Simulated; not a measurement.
# Te4In4Br4, PBE: a self-consistent calculation at fixed positions

Program: an electronic-structure code (development build), plane waves with its own PAW datasets. The cell matches entry 1524712 of the Crystallography Open Database, at 0.990 times its volume per atom. It carries a charge of +2 e.

## Input

Lengths are in Å, energies in eV and positions fractional. Keys for the starting density, mixing and convergence are left out.

```yaml
crystal:
  lattice:
    - [7.324885, 0.0, 0.0]
    - [0.0, 7.551109, 0.0]
    - [3.471527, 0.0, 7.367658]
  atoms:
    - { symbol: Te, position: [0.7758, 0.1308, 0.4414] }
    - { symbol: Te, position: [0.7242, 0.6308, 0.0586] }
    - { symbol: Te, position: [0.2242, 0.8692, 0.5586] }
    - { symbol: Te, position: [0.2758, 0.3692, 0.9414] }
    - { symbol: In, position: [0.8575, 0.3006, 0.1181] }
    - { symbol: In, position: [0.6425, 0.8006, 0.3819] }
    - { symbol: In, position: [0.1425, 0.6994, 0.8819] }
    - { symbol: In, position: [0.3575, 0.1994, 0.6181] }
    - { symbol: Br, position: [0.767, 0.1026, 0.9163] }
    - { symbol: Br, position: [0.733, 0.6026, 0.5837] }
    - { symbol: Br, position: [0.233, 0.8974, 0.0837] }
    - { symbol: Br, position: [0.267, 0.3974, 0.4163] }
kpoints:
  mp_grid: { grid: [3, 3, 3], shift: [0.5, 0.0, 0.5] }
magnetization:
  spin_polarized: false
scf:
  occupations: { method: cold, width: 0.0424 }
  lower_state_search: "off"
hamiltonian:
  pseudopotentials: { kind: paw }
  xc: pbe
total_charge: 2
basis:
  ecutwfc: 420
```

## Result

- Free energy: -61459.9126 eV per cell, -5121.6594 eV per atom (its zero depends on the PAW datasets)
- Energy extrapolated to zero smearing: -61459.9135 eV per cell
- Valence electrons: 142
- k-points at the start of the run: 10
- Spin: not polarised

Electrons near each atom are the smooth valence density's integral over a sphere (radii in Å: Te 1.40, In 1.40, Br 1.40). The spheres may overlap, only waves up to 11 Å⁻¹ are summed, and the values aren't ionic charges.

| Atom | Electrons |
|---|---|
| Te 1 | 14.01 |
| Te 2 | 14.01 |
| Te 3 | 14.01 |
| Te 4 | 14.01 |
| In 5 | 11.44 |
| In 6 | 11.44 |
| In 7 | 11.44 |
| In 8 | 11.44 |
| Br 9 | 5.98 |
| Br 10 | 5.98 |
| Br 11 | 5.98 |
| Br 12 | 5.98 |

Long-wave Fourier components of the smooth valence density, as the integral over the cell of the density times exp(-iG·r), in electrons:

| h k l | d, Å | Re | Im |
|---|---|---|---|
| 1 0 1 | 6.491 | 46.1 | 0.00 |
| 0 1 1 | 5.273 | -28.2 | 0.00 |
| 0 1 -1 | 5.273 | -28.2 | 0.00 |
| 1 1 0 | 4.981 | -0.68 | 0.00 |
| 1 -1 0 | 4.981 | -0.68 | 0.00 |
| 1 1 1 | 4.922 | -19.4 | 0.00 |
| 1 -1 1 | 4.922 | 19.4 | 0.00 |
| 1 0 -1 | 4.129 | -15.8 | 0.00 |
| 0 2 0 | 3.776 | -27.4 | 0.00 |
| 0 0 2 | 3.684 | 43.1 | 0.00 |
| 1 1 -1 | 3.623 | 12.8 | 0.00 |
| 1 -1 -1 | 3.623 | -12.8 | 0.00 |
| 1 1 2 | 3.556 | -34.4 | 0.00 |
| 1 -1 2 | 3.556 | -34.4 | 0.00 |

This state isn't known to be the ground state.
